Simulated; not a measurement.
# CeW3, PBE with spin-orbit coupling: a self-consistent calculation at fixed positions

Program: an electronic-structure code (development build), plane waves with its own PAW datasets. The cell is a known structure type with other elements put in, then strained and with its atoms displaced. It was generated, and needn't be a real material.

## Input

Lengths are in Å, energies in eV and positions fractional. Keys for the starting density, mixing and convergence are left out.

```yaml
crystal:
  lattice:
    - [4.196086, 0.002604, 0.002348]
    - [0.002604, 4.186592, -0.003808]
    - [0.002348, -0.003808, 4.196405]
  atoms:
    - { symbol: Ce, position: [0.999998, 0.010288, 0.98342], spin: 1, spin_axis: [0.00056, -0.00091, 1.0] }
    - { symbol: W, position: [0.978167, 0.509955, 0.49815], spin: 1, spin_axis: [0.00056, -0.00091, 1.0] }
    - { symbol: W, position: [0.493735, 0.999261, 0.510985], spin: 1, spin_axis: [0.00056, -0.00091, 1.0] }
    - { symbol: W, position: [0.505006, 0.4828, 0.009288], spin: 1, spin_axis: [0.00056, -0.00091, 1.0] }
kpoints:
  mp_grid: { grid: [4, 4, 4], shift: [0.0, 0.0, 0.0] }
magnetization:
  noncollinear: true
  spin_orbit: true
scf:
  occupations: { method: methfessel_paxton, width: 0.1404 }
hamiltonian:
  pseudopotentials: { kind: paw_fr }
  xc: pbe
basis:
  ecutwfc: 420
```

## Result

- Free energy: -37805.7403 eV per cell, -9451.4351 eV per atom (its zero depends on the PAW datasets)
- Energy extrapolated to zero smearing: -37805.7425 eV per cell
- Valence electrons: 54
- k-points at the start of the run: 64
- Spin: spinor wavefunctions, with every site's spin moment under 0.01 μB

Electrons near each atom are the smooth valence density's integral over a sphere (radii in Å: Ce 1.40, W 1.40). The spheres may overlap, only waves up to 11 Å⁻¹ are summed, and the values aren't ionic charges.

| Atom | Electrons |
|---|---|
| Ce 1 | 9.87 |
| W 2 | 12.47 |
| W 3 | 12.47 |
| W 4 | 12.47 |

Long-wave Fourier components of the smooth valence density, as its integral over the cell times exp(-iG·r), in electrons:

| h k l | d, Å | Re | Im |
|---|---|---|---|
| 0 0 1 | 4.196 | -2.67 | 0.75 |
| 1 0 0 | 4.196 | -2.72 | 1.30 |
| 0 1 0 | 4.187 | -2.58 | -0.88 |
| 1 0 1 | 2.969 | -2.66 | -0.19 |
| 0 1 -1 | 2.966 | -2.71 | -3.06 |
| 1 1 0 | 2.966 | -2.74 | -0.61 |
| 1 0 -1 | 2.966 | -2.75 | -0.80 |
| 1 -1 0 | 2.962 | -2.68 | -2.45 |
| 0 1 1 | 2.961 | -2.73 | -0.08 |
| 1 1 -1 | 2.422 | 19.1 | 1.23 |
| 1 -1 1 | 2.422 | 18.9 | 0.35 |
| 1 1 1 | 2.421 | 19.2 | 0.54 |
| 1 -1 -1 | 2.417 | 19.0 | 1.03 |
| 0 0 2 | 2.098 | 14.4 | -0.61 |

This state isn't known to be the ground state. An open f shell has many self-consistent states, and a run often ends in a higher one.
